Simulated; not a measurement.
# SrFeO2, PBE: a self-consistent calculation at fixed positions

Program: an electronic-structure code (development build), plane waves with its own PAW datasets. The cell matches entry 4124111 of the Crystallography Open Database, at 0.989 times its volume per atom.

## Input

Lengths are in Å, energies in eV and positions fractional. Keys for the starting density, mixing and convergence are left out.

```yaml
crystal:
  lattice:
    - [3.976061, 0.0, 0.0]
    - [0.0, 3.976061, 0.0]
    - [0.0, 0.0, 3.461742]
  atoms:
    - { symbol: Sr, position: [0.5, 0.5, 0.5] }
    - { symbol: Fe, position: [0.0, 0.0, 0.0] }
    - { symbol: O, position: [0.5, 0.0, 0.0] }
    - { symbol: O, position: [0.0, 0.5, 0.0] }
kpoints:
  mp_grid: { grid: [5, 5, 5], shift: [0.0, 0.0, 0.5] }
magnetization:
  spin_polarized: false
scf:
  occupations: { method: fermi_dirac }
  lower_state_search: "off"
hamiltonian:
  pseudopotentials: { kind: paw }
  xc: pbe
basis:
  ecutwfc: 420
```

## Result

- Free energy: -9161.4333 eV per cell, -2290.3583 eV per atom (its zero depends on the PAW datasets)
- Energy extrapolated to zero smearing: -9161.3398 eV per cell
- Valence electrons: 38
- k-points at the start of the run: 18
- Spin: not polarised

Electrons near each atom are the smooth valence density's integral over a sphere (radii in Å: Sr 1.40, Fe 1.40, O 0.95). The spheres may overlap, only waves up to 11 Å⁻¹ are summed, and the values aren't ionic charges.

| Atom | Electrons |
|---|---|
| Sr 1 | 8.12 |
| Fe 2 | 15.90 |
| O 3 | 5.64 |
| O 4 | 5.64 |

Long-wave Fourier components of the smooth valence density, as its integral over the cell times exp(-iG·r), in electrons:

| h k l | d, Å | Re | Im |
|---|---|---|---|
| 0 1 0 | 3.976 | 6.77 | 0.00 |
| 1 0 0 | 3.976 | 6.77 | 0.00 |
| 0 0 1 | 3.462 | 16.4 | 0.00 |
| 1 1 0 | 2.812 | 6.70 | 0.00 |
| 1 -1 0 | 2.812 | 6.70 | 0.00 |
| 0 1 1 | 2.611 | 14.2 | 0.00 |
| 0 1 -1 | 2.611 | 14.2 | 0.00 |
| 1 0 1 | 2.611 | 14.2 | 0.00 |
| 1 0 -1 | 2.611 | 14.2 | 0.00 |
| 1 1 1 | 2.182 | -0.47 | 0.00 |
| 1 1 -1 | 2.182 | -0.47 | 0.00 |
| 1 -1 1 | 2.182 | -0.47 | 0.00 |
| 1 -1 -1 | 2.182 | -0.47 | 0.00 |
| 0 2 0 | 1.988 | 16.6 | 0.00 |

This state isn't known to be the ground state.
